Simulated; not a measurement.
# InNRh3, r2SCAN: a self-consistent calculation at fixed positions

Program: an electronic-structure code (development build), plane waves with its own PAW datasets. The cell is a known structure type with other elements put in, at an estimated volume. It was generated, and needn't be a real material.

## Input

Lengths are in Å, energies in eV and positions fractional. Keys for the starting density, mixing and convergence are left out.

```yaml
crystal:
  lattice:
    - [4.151834, 0.0, 0.0]
    - [0.0, 4.151834, 0.0]
    - [0.0, 0.0, 4.151834]
  atoms:
    - { symbol: In, position: [0.0, 0.0, 0.0] }
    - { symbol: "N", position: [0.5, 0.5, 0.5] }
    - { symbol: Rh, position: [0.5, 0.5, 0.0] }
    - { symbol: Rh, position: [0.0, 0.5, 0.5] }
    - { symbol: Rh, position: [0.5, 0.0, 0.5] }
kpoints:
  mp_grid: { grid: [4, 4, 4], shift: [0.0, 0.0, 0.0] }
magnetization:
  spin_polarized: false
scf:
  occupations: { method: gaussian, width: 0.0132 }
  lower_state_search: "off"
hamiltonian:
  pseudopotentials: { kind: paw }
  xc: r2scan
basis:
  ecutwfc: 500
```

## Result

- Free energy: -25242.8121 eV per cell, -5048.5624 eV per atom (its zero depends on the PAW datasets)
- Energy extrapolated to zero smearing: -25242.8118 eV per cell
- Valence electrons: 69
- k-points at the start of the run: 10
- Spin: not polarised

Electrons near each atom are the smooth valence density's integral over a sphere (radii in Å: In 1.40, N 1.02, Rh 1.40). The spheres may overlap, only waves up to 11 Å⁻¹ are summed, and the values aren't ionic charges.

| Atom | Electrons |
|---|---|
| In 1 | 11.46 |
| N 2 | 5.02 |
| Rh 3 | 16.40 |
| Rh 4 | 16.40 |
| Rh 5 | 16.40 |

Long-wave Fourier components of the smooth valence density, as its integral over the cell times exp(-iG·r), in electrons:

| h k l | d, Å | Re | Im |
|---|---|---|---|
| 0 0 1 | 4.152 | -7.63 | 0.00 |
| 0 1 0 | 4.152 | -7.63 | 0.00 |
| 1 0 0 | 4.152 | -7.63 | 0.00 |
| 1 1 1 | 2.397 | 29.0 | 0.00 |
| 1 1 -1 | 2.397 | 29.0 | 0.00 |
| 1 -1 1 | 2.397 | 29.0 | 0.00 |
| 1 -1 -1 | 2.397 | 29.0 | 0.00 |
| 0 0 2 | 2.076 | 28.4 | 0.00 |
| 0 2 0 | 2.076 | 28.4 | 0.00 |
| 2 0 0 | 2.076 | 28.4 | 0.00 |
| 0 1 2 | 1.857 | -3.45 | 0.00 |
| 0 1 -2 | 1.857 | -3.45 | 0.00 |
| 0 2 1 | 1.857 | -3.45 | 0.00 |
| 0 2 -1 | 1.857 | -3.45 | 0.00 |

This state isn't known to be the ground state.
